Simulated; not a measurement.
# V2O8Eu2, r2SCAN: a self-consistent calculation at fixed positions

Program: an electronic-structure code (development build), plane waves with its own PAW datasets. The cell is disordered. It was generated, and needn't be a real material.

## Input

Lengths are in Å, energies in eV and positions fractional. Keys for the starting density, mixing and convergence are left out.

```yaml
crystal:
  lattice:
    - [5.240552, 0.040374, 0.526778]
    - [-0.210662, 5.758068, -0.394646]
    - [0.119486, -0.639274, 5.633133]
  atoms:
    - { symbol: V, position: [0.083701, 0.046864, 0.977677] }
    - { symbol: V, position: [0.742518, 0.321676, 0.782518] }
    - { symbol: O, position: [0.950793, 0.679551, 0.795282] }
    - { symbol: O, position: [0.984977, 0.603009, 0.384701] }
    - { symbol: O, position: [0.76851, 0.322638, 0.302474] }
    - { symbol: O, position: [0.206835, 0.766124, 0.597961] }
    - { symbol: O, position: [0.088366, 0.657229, 0.059931] }
    - { symbol: O, position: [0.667421, 0.937628, 0.836013] }
    - { symbol: O, position: [0.290915, 0.411342, 0.00717] }
    - { symbol: O, position: [0.113762, 0.871029, 0.320135] }
    - { symbol: Eu, position: [0.590222, 0.741915, 0.21678] }
    - { symbol: Eu, position: [0.285302, 0.290297, 0.469437] }
kpoints:
  mp_grid: { grid: [4, 3, 3], shift: [0.0, 0.0, 0.0] }
magnetization:
  spin_polarized: false
scf:
  occupations: { method: gaussian, width: 0.0947 }
  lower_state_search: standard
hamiltonian:
  pseudopotentials: { kind: paw }
  xc: r2scan
basis:
  ecutwfc: 500
```

## Result

- Free energy: -27908.4730 eV per cell, -2325.7061 eV per atom (its zero depends on the PAW datasets)
- Energy extrapolated to zero smearing: -27908.4418 eV per cell
- Valence electrons: 108
- k-points at the start of the run: 19
- Spin: not polarised

Electrons near each atom are the smooth valence density's integral over a sphere (radii in Å: V 1.40, O 0.95, Eu 1.40). The spheres may overlap, only waves up to 11 Å⁻¹ are summed, and the values aren't ionic charges.

| Atom | Electrons |
|---|---|
| V 1 | 11.63 |
| V 2 | 11.64 |
| O 3 | 5.44 |
| O 4 | 5.43 |
| O 5 | 5.45 |
| O 6 | 5.45 |
| O 7 | 5.43 |
| O 8 | 5.45 |
| O 9 | 5.49 |
| O 10 | 5.53 |
| Eu 11 | 14.58 |
| Eu 12 | 14.65 |

Long-wave Fourier components of the smooth valence density, as its integral over the cell times exp(-iG·r), in electrons:

| h k l | d, Å | Re | Im |
|---|---|---|---|
| 0 1 0 | 5.679 | -5.79 | 3.64 |
| 0 0 1 | 5.540 | 4.78 | -6.57 |
| 1 0 0 | 5.229 | 11.7 | -4.98 |
| 0 1 -1 | 4.374 | -4.01 | 2.86 |
| 1 0 1 | 4.042 | -1.74 | 13.9 |
| 1 -1 0 | 3.874 | 4.36 | -7.09 |
| 1 1 0 | 3.820 | 0.28 | 1.95 |
| 0 1 1 | 3.654 | 18.6 | 9.03 |
| 1 0 -1 | 3.601 | 10.4 | 3.09 |
| 1 -1 1 | 3.537 | 10.4 | -3.14 |
| 1 1 -1 | 3.199 | 15.1 | -10.6 |
| 1 1 1 | 3.093 | -1.15 | 2.40 |
| 1 -1 -1 | 2.905 | -0.61 | 16.1 |
| 0 2 0 | 2.840 | -20.7 | 9.64 |

This state isn't known to be the ground state.
